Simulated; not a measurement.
# B2RbBr3, r2SCAN: a self-consistent calculation at fixed positions

Program: an electronic-structure code (development build), plane waves with its own PAW datasets. The cell is a known structure type with other elements put in, then strained and with its atoms displaced. It was generated, and needn't be a real material.

## Input

Lengths are in Å, energies in eV and positions fractional. Keys for the starting density, mixing and convergence are left out.

```yaml
crystal:
  lattice:
    - [6.716524, 0.034557, -0.077528]
    - [-3.328335, 5.93941, 0.141208]
    - [-0.044654, 0.068134, 3.895028]
  atoms:
    - { symbol: B, position: [0.330124, 0.626736, 0.972679] }
    - { symbol: B, position: [0.644048, 0.333223, 0.985312] }
    - { symbol: Rb, position: [0.028581, 0.022326, 0.989734] }
    - { symbol: Br, position: [0.505475, 0.029938, 0.492657] }
    - { symbol: Br, position: [0.491013, 0.515387, 0.462951] }
    - { symbol: Br, position: [0.023616, 0.489872, 0.486947] }
kpoints:
  mp_grid: { grid: [3, 3, 5], shift: [0.5, 0.0, 0.5] }
magnetization:
  spin_polarized: false
scf:
  occupations: { method: methfessel_paxton, width: 0.0719 }
  lower_state_search: "off"
hamiltonian:
  pseudopotentials: { kind: paw }
  xc: r2scan
basis:
  ecutwfc: 500
```

## Result

- Free energy: -11966.0873 eV per cell, -1994.3479 eV per atom (its zero depends on the PAW datasets)
- Energy extrapolated to zero smearing: -11966.0873 eV per cell
- Valence electrons: 36
- k-points at the start of the run: 23
- Spin: not polarised

Electrons near each atom are the smooth valence density's integral over a sphere (radii in Å: B 1.15, Rb 1.40, Br 1.40). The spheres may overlap, only waves up to 11 Å⁻¹ are summed, and the values aren't ionic charges.

| Atom | Electrons |
|---|---|
| B 1 | 2.02 |
| B 2 | 1.95 |
| Rb 3 | 7.43 |
| Br 4 | 6.04 |
| Br 5 | 6.08 |
| Br 6 | 6.05 |

Long-wave Fourier components of the smooth valence density, as its integral over the cell times exp(-iG·r), in electrons:

| h k l | d, Å | Re | Im |
|---|---|---|---|
| 0 1 0 | 5.954 | -1.60 | -2.18 |
| 1 0 0 | 5.876 | -1.39 | -2.39 |
| 1 -1 0 | 5.822 | -0.23 | 0.94 |
| 0 0 1 | 3.893 | -3.67 | -0.70 |
| 1 1 0 | 3.433 | 3.85 | -0.12 |
| 1 -2 0 | 3.401 | 4.05 | -2.87 |
| 2 -1 0 | 3.357 | 4.07 | 0.02 |
| 0 1 1 | 3.311 | 6.33 | 0.70 |
| 1 -1 -1 | 3.293 | 7.06 | -0.66 |
| 1 0 -1 | 3.250 | 6.20 | -1.11 |
| 1 0 1 | 3.240 | 6.33 | 0.37 |
| 0 1 -1 | 3.207 | 6.05 | -1.18 |
| 1 -1 1 | 3.182 | 6.84 | -0.95 |
| 0 2 0 | 2.977 | 11.5 | -2.51 |

This state isn't known to be the ground state.
